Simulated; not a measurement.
# B4Rh4Sb4, PBE: a self-consistent calculation at fixed positions

Program: an electronic-structure code (development build), plane waves with its own PAW datasets. The cell is a known structure type with other elements put in, then strained and with its atoms displaced. It was generated, and needn't be a real material.

## Input

Lengths are in Å, energies in eV and positions fractional. Keys for the starting density, mixing and convergence are left out.

```yaml
crystal:
  lattice:
    - [6.466149, -0.000841, 0.001521]
    - [-0.000524, 4.029755, 0.001462]
    - [0.001614, 0.002491, 6.860058]
  atoms:
    - { symbol: B, position: [0.004855, 0.238149, 0.697866] }
    - { symbol: B, position: [0.488882, 0.756971, 0.201136] }
    - { symbol: B, position: [0.503134, 0.262094, 0.800165] }
    - { symbol: B, position: [0.983309, 0.747921, 0.290911] }
    - { symbol: Rh, position: [0.308057, 0.242619, 0.416079] }
    - { symbol: Rh, position: [0.191762, 0.733312, 0.922085] }
    - { symbol: Rh, position: [0.81094, 0.262194, 0.08801] }
    - { symbol: Rh, position: [0.694448, 0.755108, 0.591602] }
    - { symbol: Sb, position: [0.196281, 0.254434, 0.08245] }
    - { symbol: Sb, position: [0.32753, 0.737923, 0.59038] }
    - { symbol: Sb, position: [0.695233, 0.253613, 0.415157] }
    - { symbol: Sb, position: [0.809466, 0.754628, 0.925225] }
kpoints:
  mp_grid: { grid: [3, 5, 3], shift: [0.5, 0.0, 0.5] }
magnetization:
  spin_polarized: false
scf:
  occupations: { method: fermi_dirac }
  lower_state_search: "off"
hamiltonian:
  pseudopotentials: { kind: paw }
  xc: pbe
basis:
  ecutwfc: 420
```

## Result

- Free energy: -52155.4059 eV per cell, -4346.2838 eV per atom (its zero depends on the PAW datasets)
- Energy extrapolated to zero smearing: -52155.3187 eV per cell
- Valence electrons: 140
- k-points at the start of the run: 23
- Spin: not polarised

Electrons near each atom are the smooth valence density's integral over a sphere (radii in Å: B 1.15, Rh 1.40, Sb 1.40). The spheres may overlap, only waves up to 11 Å⁻¹ are summed, and the values aren't ionic charges.

| Atom | Electrons |
|---|---|
| B 1 | 2.20 |
| B 2 | 2.24 |
| B 3 | 2.25 |
| B 4 | 2.24 |
| Rh 5 | 16.87 |
| Rh 6 | 16.98 |
| Rh 7 | 17.00 |
| Rh 8 | 16.95 |
| Sb 9 | 13.79 |
| Sb 10 | 13.73 |
| Sb 11 | 13.69 |
| Sb 12 | 13.77 |

Long-wave Fourier components of the smooth valence density, as its integral over the cell times exp(-iG·r), in electrons:

| h k l | d, Å | Re | Im |
|---|---|---|---|
| 0 0 1 | 6.860 | 1.30 | -0.45 |
| 1 0 0 | 6.466 | -0.94 | 0.63 |
| 1 0 1 | 4.707 | 29.9 | -2.37 |
| 1 0 -1 | 4.704 | 29.7 | 0.52 |
| 0 1 0 | 4.030 | -2.35 | -0.03 |
| 0 1 1 | 3.476 | -40.0 | 0.91 |
| 0 1 -1 | 3.474 | 36.1 | 1.40 |
| 0 0 2 | 3.430 | 37.2 | -2.27 |
| 1 -1 0 | 3.420 | 0.24 | 2.09 |
| 1 1 0 | 3.420 | -1.32 | 0.17 |
| 2 0 0 | 3.233 | -54.9 | 3.20 |
| 1 1 1 | 3.062 | 4.71 | 1.47 |
| 1 -1 -1 | 3.061 | -4.39 | -1.66 |
| 1 -1 1 | 3.061 | -9.64 | 0.46 |

This state isn't known to be the ground state.
